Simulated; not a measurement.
# BiAgCs2Br6, r2SCAN: a self-consistent calculation at fixed positions

Program: an electronic-structure code (development build), plane waves with its own PAW datasets. The cell is strained, with displaced atoms. It was generated, and needn't be a real material.

## Input

Lengths are in Å, energies in eV and positions fractional. Keys for the starting density, mixing and convergence are left out.

```yaml
crystal:
  lattice:
    - [-0.039194, 5.559393, 5.582268]
    - [5.594679, -0.039573, 5.582647]
    - [5.595484, 5.560577, -0.040378]
  atoms:
    - { symbol: Bi, position: [0.997842, 0.001241, 0.01175] }
    - { symbol: Ag, position: [0.499786, 0.511061, 0.498314] }
    - { symbol: Cs, position: [0.252347, 0.247269, 0.246998] }
    - { symbol: Cs, position: [0.755486, 0.750604, 0.739906] }
    - { symbol: Br, position: [0.247006, 0.746291, 0.257016] }
    - { symbol: Br, position: [0.247558, 0.760234, 0.741753] }
    - { symbol: Br, position: [0.751809, 0.243237, 0.757279] }
    - { symbol: Br, position: [0.745795, 0.252018, 0.24843] }
    - { symbol: Br, position: [0.252384, 0.248537, 0.751614] }
    - { symbol: Br, position: [0.753963, 0.751686, 0.247323] }
kpoints:
  mp_grid: { grid: [3, 3, 3], shift: [0.5, 0.0, 0.5] }
magnetization:
  spin_polarized: false
scf:
  occupations: { method: fermi_dirac }
  lower_state_search: "off"
hamiltonian:
  pseudopotentials: { kind: paw }
  xc: r2scan
basis:
  ecutwfc: 500
```

## Result

- Free energy: -48156.9517 eV per cell, -4815.6952 eV per atom (its zero depends on the PAW datasets)
- Energy extrapolated to zero smearing: -48156.9516 eV per cell
- Valence electrons: 94
- k-points at the start of the run: 14
- Spin: not polarised

Electrons near each atom are the smooth valence density's integral over a sphere (radii in Å: Bi 1.40, Ag 1.40, Cs 1.40, Br 1.40). The spheres may overlap, only waves up to 11 Å⁻¹ are summed, and the values aren't ionic charges.

| Atom | Electrons |
|---|---|
| Bi 1 | 12.64 |
| Ag 2 | 17.90 |
| Cs 3 | 6.67 |
| Cs 4 | 6.67 |
| Br 5 | 6.13 |
| Br 6 | 6.12 |
| Br 7 | 6.12 |
| Br 8 | 6.12 |
| Br 9 | 6.11 |
| Br 10 | 6.13 |

Long-wave Fourier components of the smooth valence density, as its integral over the cell times exp(-iG·r), in electrons:

| h k l | d, Å | Re | Im |
|---|---|---|---|
| 0 0 1 | 6.481 | -5.03 | -1.06 |
| 0 1 0 | 6.480 | -3.89 | 1.09 |
| 1 0 0 | 6.479 | -4.31 | 0.11 |
| 1 1 1 | 6.419 | -4.38 | 0.17 |
| 0 1 1 | 5.614 | 27.0 | -2.57 |
| 1 1 0 | 5.602 | 27.0 | -0.40 |
| 1 0 1 | 5.580 | 27.0 | 0.12 |
| 1 0 -1 | 3.980 | 25.2 | 0.82 |
| 1 -1 0 | 3.971 | 25.2 | 0.55 |
| 0 1 -1 | 3.968 | 25.2 | -2.08 |
| 1 2 1 | 3.952 | 25.0 | -1.78 |
| 1 1 2 | 3.944 | 25.0 | -1.54 |
| 2 1 1 | 3.939 | 25.1 | -0.74 |
| 1 -1 -1 | 3.394 | -4.86 | 0.02 |

This state isn't known to be the ground state.
